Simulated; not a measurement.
# Rb8S4, a composed functional: a self-consistent calculation at fixed positions

Program: an electronic-structure code (development build), plane waves with its own PAW datasets. The cell matches entry 2104952 of the Crystallography Open Database, at 1.038 times its volume per atom.

## Input

Lengths are in Å, energies in eV and positions fractional. Keys for the starting density, mixing and convergence are left out.

```yaml
crystal:
  lattice:
    - [8.26994041, 0.0, 0.0]
    - [0.0, 5.16529522, 0.0]
    - [0.0, 0.0, 10.08250235]
  atoms:
    - { symbol: Rb, position: [0.039, 0.25, 0.1891] }
    - { symbol: Rb, position: [0.461, 0.75, 0.6891] }
    - { symbol: Rb, position: [0.539, 0.25, 0.3109] }
    - { symbol: Rb, position: [0.961, 0.75, 0.8109] }
    - { symbol: Rb, position: [0.1652, 0.25, 0.5778] }
    - { symbol: Rb, position: [0.3348, 0.75, 0.0778] }
    - { symbol: Rb, position: [0.6652, 0.25, 0.9222] }
    - { symbol: Rb, position: [0.8348, 0.75, 0.4222] }
    - { symbol: S, position: [0.224, 0.25, 0.8892] }
    - { symbol: S, position: [0.276, 0.75, 0.3892] }
    - { symbol: S, position: [0.724, 0.25, 0.6108] }
    - { symbol: S, position: [0.776, 0.75, 0.1108] }
kpoints:
  mp_grid: { grid: [2, 4, 2], shift: [0.5, 0.5, 0.5] }
magnetization:
  spin_polarized: false
scf:
  occupations: { method: fermi_dirac }
  lower_state_search: "off"
hamiltonian:
  pseudopotentials: { kind: paw }
  xc: { exchange: { rpw86: 0.79, rpbe: 0.21 }, correlation: pbesol }
basis:
  ecutwfc: 420
```

## Result

- Free energy: -30116.9952 eV per cell, -2509.7496 eV per atom (its zero depends on the PAW datasets)
- Energy extrapolated to zero smearing: -30116.9952 eV per cell
- Valence electrons: 96
- k-points at the start of the run: 2
- Spin: not polarised

Electrons near each atom are the smooth valence density's integral over a sphere (radii in Å: Rb 1.40, S 1.32). The spheres may overlap, only waves up to 11 Å⁻¹ are summed, and the values aren't ionic charges.

| Atom | Electrons |
|---|---|
| Rb 1 | 7.45 |
| Rb 2 | 7.45 |
| Rb 3 | 7.45 |
| Rb 4 | 7.45 |
| Rb 5 | 7.47 |
| Rb 6 | 7.47 |
| Rb 7 | 7.47 |
| Rb 8 | 7.47 |
| S 9 | 5.23 |
| S 10 | 5.23 |
| S 11 | 5.23 |
| S 12 | 5.23 |

Long-wave Fourier components of the smooth valence density, as its integral over the cell times exp(-iG·r), in electrons:

| h k l | d, Å | Re | Im |
|---|---|---|---|
| 1 0 1 | 6.394 | 0.23 | 0.00 |
| 1 0 -1 | 6.394 | 0.23 | 0.00 |
| 0 0 2 | 5.041 | -0.72 | 0.00 |
| 0 1 1 | 4.597 | 0.62 | 0.00 |
| 0 1 -1 | 4.597 | -0.62 | 0.00 |
| 1 0 2 | 4.304 | -3.77 | 0.00 |
| 1 0 -2 | 4.304 | 3.77 | 0.00 |
| 2 0 0 | 4.135 | -6.81 | 0.00 |
| 1 1 1 | 4.018 | 2.70 | 0.00 |
| 1 1 -1 | 4.018 | 2.70 | 0.00 |
| 1 -1 1 | 4.018 | -2.70 | 0.00 |
| 1 -1 -1 | 4.018 | -2.70 | 0.00 |
| 2 0 1 | 3.826 | 2.52 | 0.00 |
| 2 0 -1 | 3.826 | -2.52 | 0.00 |

This state isn't known to be the ground state.
